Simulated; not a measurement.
# Sb4As2S4, revPBE: a self-consistent calculation at fixed positions

Program: an electronic-structure code (development build), plane waves with its own PAW datasets. The cell is strained, with displaced atoms. It was generated, and needn't be a real material.

## Input

Lengths are in Å, energies in eV and positions fractional. Keys for the starting density, mixing and convergence are left out.

```yaml
crystal:
  lattice:
    - [-0.050043, 3.955257, 0.093447]
    - [5.434066, -2.045571, 0.022294]
    - [-0.217534, 1.711581, -10.782016]
  atoms:
    - { symbol: Sb, position: [0.836874, 0.740842, 0.813154] }
    - { symbol: Sb, position: [0.078959, 0.25018, 0.168729] }
    - { symbol: Sb, position: [0.819583, 0.213106, 0.575764] }
    - { symbol: Sb, position: [0.233168, 0.691764, 0.382979] }
    - { symbol: As, position: [0.295519, 0.747953, 0.986956] }
    - { symbol: As, position: [0.544314, 0.221742, 0.022797] }
    - { symbol: S, position: [0.218189, 0.203895, 0.792571] }
    - { symbol: S, position: [0.886058, 0.844728, 0.257978] }
    - { symbol: S, position: [0.600926, 0.801477, 0.610183] }
    - { symbol: S, position: [0.454088, 0.305488, 0.413924] }
kpoints:
  mp_grid: { grid: [5, 4, 2], shift: [0.0, 0.5, 0.0] }
magnetization:
  spin_polarized: false
scf:
  occupations: { method: fermi_dirac }
  lower_state_search: "off"
hamiltonian:
  pseudopotentials: { kind: paw }
  xc: revpbe
basis:
  ecutwfc: 420
```

## Result

- Free energy: -39299.7565 eV per cell, -3929.9756 eV per atom (its zero depends on the PAW datasets)
- Energy extrapolated to zero smearing: -39299.7274 eV per cell
- Valence electrons: 114
- k-points at the start of the run: 20
- Spin: not polarised

Electrons near each atom are the smooth valence density's integral over a sphere (radii in Å: Sb 1.40, As 1.40, S 1.32). The spheres may overlap, only waves up to 11 Å⁻¹ are summed, and the values aren't ionic charges.

| Atom | Electrons |
|---|---|
| Sb 1 | 13.01 |
| Sb 2 | 13.25 |
| Sb 3 | 13.05 |
| Sb 4 | 12.93 |
| As 5 | 13.92 |
| As 6 | 14.14 |
| S 7 | 5.19 |
| S 8 | 5.42 |
| S 9 | 5.44 |
| S 10 | 5.29 |

Long-wave Fourier components of the smooth valence density, as its integral over the cell times exp(-iG·r), in electrons:

| h k l | d, Å | Re | Im |
|---|---|---|---|
| 0 0 1 | 10.816 | 10.0 | -2.63 |
| 0 0 2 | 5.408 | 12.9 | 1.30 |
| 0 1 0 | 5.406 | 3.60 | -0.95 |
| 0 1 -1 | 4.897 | 11.4 | -3.45 |
| 0 1 1 | 4.776 | -5.49 | 3.71 |
| 0 1 -2 | 3.885 | 31.6 | 1.05 |
| 0 1 2 | 3.764 | -31.2 | -15.0 |
| 1 -1 0 | 3.710 | -10.4 | 4.63 |
| 1 -1 1 | 3.666 | 8.69 | -6.46 |
| 1 0 0 | 3.662 | 2.91 | -4.77 |
| 0 0 3 | 3.605 | 5.87 | -2.84 |
| 1 0 1 | 3.594 | -25.0 | -11.3 |
| 1 -1 -1 | 3.371 | -3.79 | -17.1 |
| 1 0 -1 | 3.354 | 10.3 | -6.46 |

This state isn't known to be the ground state.
